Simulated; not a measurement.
# Bi4Hg6Cl16S4, r2SCAN: a self-consistent calculation at fixed positions

Program: an electronic-structure code (development build), plane waves with its own PAW datasets. The cell is a slab in vacuum. It was generated, and needn't be a real material.

## Input

Lengths are in Å, energies in eV and positions fractional. Keys for the starting density, mixing and convergence are left out.

```yaml
crystal:
  lattice:
    - [7.383481, 0.0, 0.0]
    - [-3.727259, -6.368965, 0.0]
    - [0.0, 0.0, 28.493298]
  atoms:
    - { symbol: Bi, position: [0.557222, 0.385296, 0.233907] }
    - { symbol: Bi, position: [0.198062, 0.70497, 0.524053] }
    - { symbol: Bi, position: [0.95461, 0.045839, 0.190773] }
    - { symbol: Bi, position: [0.59318, 0.406251, 0.475888] }
    - { symbol: Hg, position: [0.412843, 0.553218, 0.062409] }
    - { symbol: Hg, position: [0.08138, 0.877732, 0.352684] }
    - { symbol: Hg, position: [0.430284, 0.051384, 0.068059] }
    - { symbol: Hg, position: [0.072988, 0.413433, 0.358775] }
    - { symbol: Hg, position: [0.927839, 0.584637, 0.064587] }
    - { symbol: Hg, position: [0.549353, 0.886013, 0.353741] }
    - { symbol: Cl, position: [0.243382, 0.958113, 0.214495] }
    - { symbol: Cl, position: [0.868614, 0.283728, 0.503531] }
    - { symbol: Cl, position: [0.290213, 0.501994, 0.215038] }
    - { symbol: Cl, position: [0.926739, 0.802906, 0.497925] }
    - { symbol: Cl, position: [0.769393, 0.734366, 0.269287] }
    - { symbol: Cl, position: [0.429049, 0.06989, 0.56167] }
    - { symbol: Cl, position: [0.697756, 0.233077, 0.137063] }
    - { symbol: Cl, position: [0.379286, 0.560895, 0.430732] }
    - { symbol: Cl, position: [0.734189, 0.703104, 0.142621] }
    - { symbol: Cl, position: [0.39506, 0.018327, 0.441353] }
    - { symbol: Cl, position: [0.809864, 0.204384, 0.277602] }
    - { symbol: Cl, position: [0.404259, 0.526151, 0.560304] }
    - { symbol: Cl, position: [0.722945, 0.955211, 0.010791] }
    - { symbol: Cl, position: [0.338201, 0.282527, 0.308644] }
    - { symbol: Cl, position: [0.083298, 0.137469, 0.106257] }
    - { symbol: Cl, position: [0.735761, 0.449694, 0.395629] }
    - { symbol: S, position: [0.265651, 0.765265, 0.109504] }
    - { symbol: S, position: [0.92735, 0.082199, 0.388657] }
    - { symbol: S, position: [0.560209, 0.442768, 0.029277] }
    - { symbol: S, position: [0.247287, 0.753378, 0.315855] }
kpoints:
  mp_grid: { grid: [3, 3, 1], shift: [0.0, 0.0, 0.0] }
magnetization:
  spin_polarized: false
scf:
  occupations: { method: fermi_dirac, width: 0.0323 }
  lower_state_search: "off"
hamiltonian:
  pseudopotentials: { kind: paw }
  xc: r2scan
basis:
  ecutwfc: 500
```

## Result

- Free energy: -153588.7790 eV per cell, -5119.6260 eV per atom (its zero depends on the PAW datasets)
- Energy extrapolated to zero smearing: -153588.7790 eV per cell
- Valence electrons: 316
- k-points at the start of the run: 5
- Spin: not polarised

Electrons near each atom are the smooth valence density's integral over a sphere (radii in Å: Bi 1.40, Hg 1.40, Cl 1.28, S 1.32). The spheres may overlap, only waves up to 11 Å⁻¹ are summed, and the values aren't ionic charges.

| Atom | Electrons |
|---|---|
| Bi 1 | 12.60 |
| Bi 2 | 12.49 |
| Bi 3 | 12.52 |
| Bi 4 | 12.56 |
| Hg 5 | 19.01 |
| Hg 6 | 18.75 |
| Hg 7 | 18.65 |
| Hg 8 | 18.65 |
| Hg 9 | 18.44 |
| Hg 10 | 18.62 |
| Cl 11 | 6.21 |
| Cl 12 | 6.18 |
| Cl 13 | 6.20 |
| Cl 14 | 6.23 |
| Cl 15 | 6.28 |
| Cl 16 | 6.18 |
| Cl 17 | 6.21 |
| Cl 18 | 6.22 |
| Cl 19 | 6.22 |
| Cl 20 | 6.21 |
| Cl 21 | 6.20 |
| Cl 22 | 6.18 |
| Cl 23 | 6.14 |
| Cl 24 | 6.25 |
| Cl 25 | 6.21 |
| Cl 26 | 6.26 |
| S 27 | 5.41 |
| S 28 | 5.35 |
| S 29 | 6.05 |
| S 30 | 5.73 |

Long-wave Fourier components of the smooth valence density, as its integral over the cell times exp(-iG·r), in electrons:

| h k l | d, Å | Re | Im |
|---|---|---|---|
| 0 0 1 | 28.493 | -26.0 | -167 |
| 0 0 2 | 14.247 | 42.0 | -7.86 |
| 0 0 3 | 9.498 | 15.1 | -61.9 |
| 0 0 4 | 7.123 | -8.45 | -71.6 |
| 1 -1 0 | 6.403 | -9.81 | -15.8 |
| 1 0 0 | 6.372 | -18.1 | -14.1 |
| 0 1 0 | 6.369 | -11.6 | 13.3 |
| 1 -1 1 | 6.247 | 13.4 | -8.31 |
| 1 -1 -1 | 6.247 | 18.5 | 4.08 |
| 1 0 1 | 6.219 | -13.3 | 8.92 |
| 1 0 -1 | 6.219 | -8.60 | 17.4 |
| 0 1 1 | 6.216 | 2.16 | -7.58 |
| 0 1 -1 | 6.216 | 0.72 | 2.00 |
| 1 -1 2 | 5.840 | -41.4 | -23.5 |

This state isn't known to be the ground state.
